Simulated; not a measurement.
# Mn4V4, PBE: a self-consistent calculation at fixed positions

Program: an electronic-structure code (development build), plane waves with its own PAW datasets. The cell is strained, with displaced atoms. It was generated, and needn't be a real material.

## Input

Lengths are in Å, energies in eV and positions fractional. Keys for the starting density, mixing and convergence are left out.

```yaml
crystal:
  lattice:
    - [5.878971, 2.829018, -0.147687]
    - [-0.057646, 5.773327, 0.025692]
    - [-0.080266, 0.012846, 2.933768]
  atoms:
    - { symbol: Mn, position: [0.991807, 0.988325, 0.025327] }
    - { symbol: Mn, position: [0.021416, 0.481327, 0.99577] }
    - { symbol: Mn, position: [0.518003, 0.239127, 0.999579] }
    - { symbol: Mn, position: [0.514817, 0.720152, 0.002333] }
    - { symbol: V, position: [0.266284, 0.125128, 0.48295] }
    - { symbol: V, position: [0.25291, 0.62067, 0.478172] }
    - { symbol: V, position: [0.751505, 0.373079, 0.510703] }
    - { symbol: V, position: [0.744936, 0.878366, 0.498316] }
kpoints:
  mp_grid: { grid: [3, 4, 6], shift: [0.5, 0.5, 0.0] }
magnetization:
  spin_polarized: false
scf:
  occupations: { method: fermi_dirac }
  lower_state_search: "off"
hamiltonian:
  pseudopotentials: { kind: paw }
  xc: pbe
basis:
  ecutwfc: 420
```

## Result

- Free energy: -27246.7201 eV per cell, -3405.8400 eV per atom (its zero depends on the PAW datasets)
- Energy extrapolated to zero smearing: -27246.6504 eV per cell
- Valence electrons: 112
- k-points at the start of the run: 36
- Spin: not polarised

Electrons near each atom are the smooth valence density's integral over a sphere (radii in Å: Mn 1.40, V 1.40). The spheres may overlap, only waves up to 11 Å⁻¹ are summed, and the values aren't ionic charges.

| Atom | Electrons |
|---|---|
| Mn 1 | 14.92 |
| Mn 2 | 14.94 |
| Mn 3 | 15.07 |
| Mn 4 | 14.98 |
| V 5 | 12.47 |
| V 6 | 12.56 |
| V 7 | 12.61 |
| V 8 | 12.58 |

Long-wave Fourier components of the smooth valence density, as its integral over the cell times exp(-iG·r), in electrons:

| h k l | d, Å | Re | Im |
|---|---|---|---|
| 1 0 0 | 5.900 | -1.62 | 1.73 |
| 0 1 0 | 5.225 | -1.46 | -1.26 |
| 1 1 0 | 5.146 | 0.84 | 2.77 |
| 1 -1 0 | 3.280 | 0.57 | 2.42 |
| 2 1 0 | 3.222 | -0.12 | 4.51 |
| 2 0 0 | 2.950 | 7.68 | -4.35 |
| 0 0 1 | 2.930 | 8.37 | -3.05 |
| 1 2 0 | 2.886 | 7.69 | 6.66 |
| 1 0 -1 | 2.683 | 3.12 | 2.10 |
| 0 2 0 | 2.613 | 0.91 | -1.17 |
| 0 1 1 | 2.591 | -0.40 | -2.19 |
| 2 2 0 | 2.573 | 1.47 | 0.90 |
| 1 0 1 | 2.570 | -1.17 | -0.01 |
| 1 1 -1 | 2.565 | 1.09 | 2.21 |

This state isn't known to be the ground state.
